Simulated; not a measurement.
# K4S4Mn2, PBE: a self-consistent calculation at fixed positions

Program: an electronic-structure code (development build), plane waves with its own PAW datasets. The cell is a known structure type with other elements put in, then strained and with its atoms displaced. It was generated, and needn't be a real material.

## Input

Lengths are in Å, energies in eV and positions fractional. Keys for the starting density, mixing and convergence are left out.

```yaml
crystal:
  lattice:
    - [-0.002835, -0.005351, 6.152472]
    - [6.872739, 0.014753, -0.003154]
    - [3.451368, 6.40808, -3.083294]
  atoms:
    - { symbol: K, position: [0.144355, 0.194804, 0.292494] }
    - { symbol: K, position: [0.853074, 0.808825, 0.706785] }
    - { symbol: K, position: [0.354049, 0.490151, 0.707241] }
    - { symbol: K, position: [0.651349, 0.514745, 0.290894] }
    - { symbol: S, position: [0.886343, 0.307913, 0.787347] }
    - { symbol: S, position: [0.110567, 0.691254, 0.211929] }
    - { symbol: S, position: [0.601823, 0.093381, 0.216017] }
    - { symbol: S, position: [0.396054, 0.911275, 0.788012] }
    - { symbol: Mn, position: [0.250782, 0.994363, 0.997927] }
    - { symbol: Mn, position: [0.75323, 0.998874, 0.00112] }
kpoints:
  mp_grid: { grid: [3, 3, 3], shift: [0.0, 0.0, 0.0] }
magnetization:
  spin_polarized: false
scf:
  occupations: { method: fermi_dirac }
  lower_state_search: "off"
hamiltonian:
  pseudopotentials: { kind: paw }
  xc: pbe
basis:
  ecutwfc: 420
```

## Result

- Free energy: -17562.8940 eV per cell, -1756.2894 eV per atom (its zero depends on the PAW datasets)
- Energy extrapolated to zero smearing: -17562.6905 eV per cell
- Valence electrons: 90
- k-points at the start of the run: 14
- Spin: not polarised

Electrons near each atom are the smooth valence density's integral over a sphere (radii in Å: K 1.40, S 1.32, Mn 1.40). The spheres may overlap, only waves up to 11 Å⁻¹ are summed, and the values aren't ionic charges.

| Atom | Electrons |
|---|---|
| K 1 | 7.85 |
| K 2 | 7.85 |
| K 3 | 7.85 |
| K 4 | 7.85 |
| S 5 | 5.27 |
| S 6 | 5.28 |
| S 7 | 5.26 |
| S 8 | 5.29 |
| Mn 9 | 14.24 |
| Mn 10 | 14.24 |

Long-wave Fourier components of the smooth valence density, as its integral over the cell times exp(-iG·r), in electrons:

| h k l | d, Å | Re | Im |
|---|---|---|---|
| 0 0 1 | 6.398 | 24.1 | 0.01 |
| 0 1 1 | 6.065 | 22.0 | 0.87 |
| 0 1 0 | 6.044 | 22.2 | 0.59 |
| 1 0 -1 | 5.549 | 0.07 | 0.15 |
| 1 0 0 | 5.541 | 0.06 | 0.26 |
| 1 -1 -1 | 4.586 | -0.43 | -0.25 |
| 1 1 0 | 4.582 | 0.46 | -0.13 |
| 1 -1 -2 | 3.735 | -6.38 | 0.36 |
| 1 1 1 | 3.728 | -5.46 | 0.30 |
| 1 1 -1 | 3.722 | 6.55 | -0.47 |
| 1 -1 0 | 3.720 | 5.48 | 0.02 |
| 0 1 2 | 3.631 | 32.7 | 0.91 |
| 0 1 -1 | 3.617 | 32.4 | 0.23 |
| 1 0 -2 | 3.508 | 0.06 | -0.26 |

This state isn't known to be the ground state.
